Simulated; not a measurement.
# OF2, PBE: a self-consistent calculation at fixed positions

Program: an electronic-structure code (development build), plane waves with its own PAW datasets. The system is an isolated atom, molecule or cluster in a periodic box.

## Input

Lengths are in Å, energies in eV and positions fractional. Keys for the starting density, mixing and convergence are left out.

```yaml
crystal:
  lattice:
    - [12.172607, 0.0, 0.0]
    - [0.0, 12.283631, 0.0]
    - [0.0, 0.0, 14.015138]
  atoms:
    - { symbol: O, position: [0.492066173, 0.502199934, 0.504702722] }
    - { symbol: F, position: [0.477755133, 0.47343701, 0.585053987] }
    - { symbol: F, position: [0.522244867, 0.52656299, 0.414946013] }
kpoints:
  mp_grid: { grid: [1, 1, 1], shift: [0.0, 0.0, 0.0] }
magnetization:
  spin_polarized: false
scf:
  occupations: { method: gaussian, width: 0.0153 }
  lower_state_search: "off"
hamiltonian:
  pseudopotentials: { kind: paw }
  xc: pbe
basis:
  ecutwfc: 420
```

## Result

- Free energy: -2169.7108 eV per cell, -723.2369 eV per atom (its zero depends on the PAW datasets)
- Energy extrapolated to zero smearing: -2169.7031 eV per cell
- Valence electrons: 20
- k-points at the start of the run: 1
- Spin: not polarised

Electrons near each atom are the smooth valence density's integral over a sphere (radii in Å: O 0.95, F 0.96). The spheres may overlap, only waves up to 11 Å⁻¹ are summed, and the values aren't ionic charges.

| Atom | Electrons |
|---|---|
| O 1 | 6.42 |
| F 2 | 7.11 |
| F 3 | 6.78 |

Long-wave Fourier components of the smooth valence density, as its integral over the cell times exp(-iG·r), in electrons:

| h k l | d, Å | Re | Im |
|---|---|---|---|
| 0 0 1 | 14.015 | -17.8 | 0.09 |
| 0 1 0 | 12.284 | -19.4 | 0.12 |
| 1 0 0 | 12.173 | -19.5 | -0.29 |
| 0 1 1 | 9.238 | 18.4 | -0.21 |
| 0 1 -1 | 9.238 | 16.1 | -0.03 |
| 1 0 1 | 9.190 | 18.3 | 0.20 |
| 1 0 -1 | 9.190 | 16.3 | 0.40 |
| 1 1 0 | 8.646 | 18.6 | 0.17 |
| 1 -1 0 | 8.646 | 19.2 | 0.41 |
| 1 1 1 | 7.359 | -18.6 | -0.08 |
| 1 1 -1 | 7.359 | -14.4 | -0.28 |
| 1 -1 1 | 7.359 | -16.9 | -0.32 |
| 1 -1 -1 | 7.359 | -17.2 | -0.50 |
| 0 0 2 | 7.008 | 11.9 | -0.20 |

This state isn't known to be the ground state.
